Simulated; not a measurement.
# W2P4, r2SCAN: a self-consistent calculation at fixed positions

Program: an electronic-structure code (development build), plane waves with its own PAW datasets. The cell is a slab in vacuum. It was generated, and needn't be a real material.

## Input

Lengths are in Å, energies in eV and positions fractional. Keys for the starting density, mixing and convergence are left out.

```yaml
crystal:
  lattice:
    - [6.554546, 0.0, 0.0]
    - [0.770772, -3.154172, 0.0]
    - [0.0, 0.0, 19.16155504]
  atoms:
    - { symbol: W, position: [0.820844, 0.066886, 0.44754861] }
    - { symbol: W, position: [0.445609, 0.298905, 0.55640344] }
    - { symbol: P, position: [0.15035, 0.417531, 0.44359657] }
    - { symbol: P, position: [0.777763, 0.599097, 0.55635935] }
    - { symbol: P, position: [0.487793, 0.744694, 0.44669264] }
    - { symbol: P, position: [0.114239, 0.971681, 0.55289861] }
kpoints:
  mp_grid: { grid: [3, 6, 1], shift: [0.5, 0.0, 0.0] }
magnetization:
  spin_polarized: false
scf:
  occupations: { method: fermi_dirac }
  lower_state_search: "off"
hamiltonian:
  pseudopotentials: { kind: paw }
  xc: r2scan
efield:
  axis: 3
  dipole_correction: true
  amplitude: 0.183
basis:
  ecutwfc: 500
```

## Result

- Free energy: -23826.4000 eV per cell, -3971.0667 eV per atom (its zero depends on the PAW datasets)
- Energy extrapolated to zero smearing: -23826.2964 eV per cell
- Valence electrons: 48
- k-points at the start of the run: 10
- Spin: not polarised

Electrons near each atom are the smooth valence density's integral over a sphere (radii in Å: W 1.40, P 1.39). The spheres may overlap, only waves up to 11 Å⁻¹ are summed, and the values aren't ionic charges.

| Atom | Electrons |
|---|---|
| W 1 | 12.24 |
| W 2 | 12.22 |
| P 3 | 4.41 |
| P 4 | 4.51 |
| P 5 | 4.50 |
| P 6 | 4.44 |

Long-wave Fourier components of the smooth valence density, as its integral over the cell times exp(-iG·r), in electrons:

| h k l | d, Å | Re | Im |
|---|---|---|---|
| 0 0 1 | 19.162 | -44.2 | 0.28 |
| 0 0 2 | 9.581 | 34.0 | -0.44 |
| 0 0 3 | 6.387 | -20.5 | 0.43 |
| 1 0 0 | 6.367 | -4.04 | 4.55 |
| 1 0 1 | 6.042 | 6.74 | -7.99 |
| 1 0 -1 | 6.042 | 0.69 | -0.58 |
| 1 0 2 | 5.303 | -8.39 | 10.3 |
| 1 0 -2 | 5.303 | 2.74 | -3.17 |
| 0 0 4 | 4.790 | 6.94 | -0.22 |
| 1 0 3 | 4.509 | 8.84 | -11.0 |
| 1 0 -3 | 4.509 | -5.68 | 6.06 |
| 0 0 5 | 3.832 | 3.92 | -0.12 |
| 1 0 4 | 3.828 | -8.18 | 10.3 |
| 1 0 -4 | 3.828 | 7.68 | -7.73 |

This state isn't known to be the ground state.
